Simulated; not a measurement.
# InLi2Au, PBE0: a self-consistent calculation at fixed positions

Program: an electronic-structure code (development build), plane waves with its own PAW datasets. The cell is strained, with displaced atoms. It was generated, and needn't be a real material.

## Input

Lengths are in Å, energies in eV and positions fractional. Keys for the starting density, mixing and convergence are left out.

```yaml
crystal:
  lattice:
    - [-0.005784, 3.221411, 3.199586]
    - [3.175019, -0.008281, 3.202082]
    - [3.202504, 3.251392, -0.035765]
  atoms:
    - { symbol: In, position: [0.013503, 0.972891, 0.029767] }
    - { symbol: Li, position: [0.237284, 0.228938, 0.254153] }
    - { symbol: Au, position: [0.738144, 0.771348, 0.720829] }
    - { symbol: Li, position: [0.505612, 0.518865, 0.49585] }
kpoints:
  mp_grid: { grid: [3, 3, 3], shift: [0, 0, 0] }
magnetization:
  spin_polarized: false
scf:
  occupations: { method: fermi_dirac }
hamiltonian:
  pseudopotentials: { kind: paw }
  xc: pbe0
basis:
  ecutwfc: 420
```

## Result

The hybrid ran on the mesh above. Its free energy and density were then corrected to a 5×5×5 mesh, by adding the change that a PBE run showed between the two meshes.

- Free energy: -19161.7195 eV per cell, -4790.4299 eV per atom (its zero depends on the PAW datasets)
- Valence electrons: 38
- k-points at the start of the run: 14
- Spin: not polarised

Electrons near each atom are the smooth valence density's integral over a sphere (radii in Å: In 1.40, Li 1.40, Au 1.40). The spheres may overlap, only waves up to 11 Å⁻¹ are summed, and the values aren't ionic charges.

| Atom | Electrons |
|---|---|
| In 1 | 11.60 |
| Li 2 | 2.77 |
| Au 3 | 17.95 |
| Li 4 | 2.80 |

Long-wave Fourier components of the smooth valence density, as its integral over the cell times exp(-iG·r), in electrons:

| h k l | d, Å | Re | Im |
|---|---|---|---|
| 0 0 1 | 3.750 | 4.09 | 9.81 |
| 0 1 0 | 3.708 | 8.81 | 13.3 |
| 1 0 0 | 3.704 | 5.88 | 11.0 |
| 1 1 1 | 3.695 | 8.05 | -12.2 |
| 1 0 1 | 3.240 | -4.30 | -5.49 |
| 1 1 0 | 3.218 | -4.38 | 0.72 |
| 0 1 1 | 3.192 | -4.36 | -1.13 |
| 0 1 -1 | 2.297 | 16.7 | -0.69 |
| 1 1 2 | 2.281 | 16.6 | 1.08 |
| 1 0 -1 | 2.278 | 17.2 | -0.29 |
| 2 1 1 | 2.270 | 16.9 | 0.80 |
| 1 -1 0 | 2.266 | 16.9 | 0.39 |
| 1 2 1 | 2.255 | 17.0 | 0.41 |
| 1 0 2 | 1.962 | 5.53 | -6.72 |

This state isn't known to be the ground state.
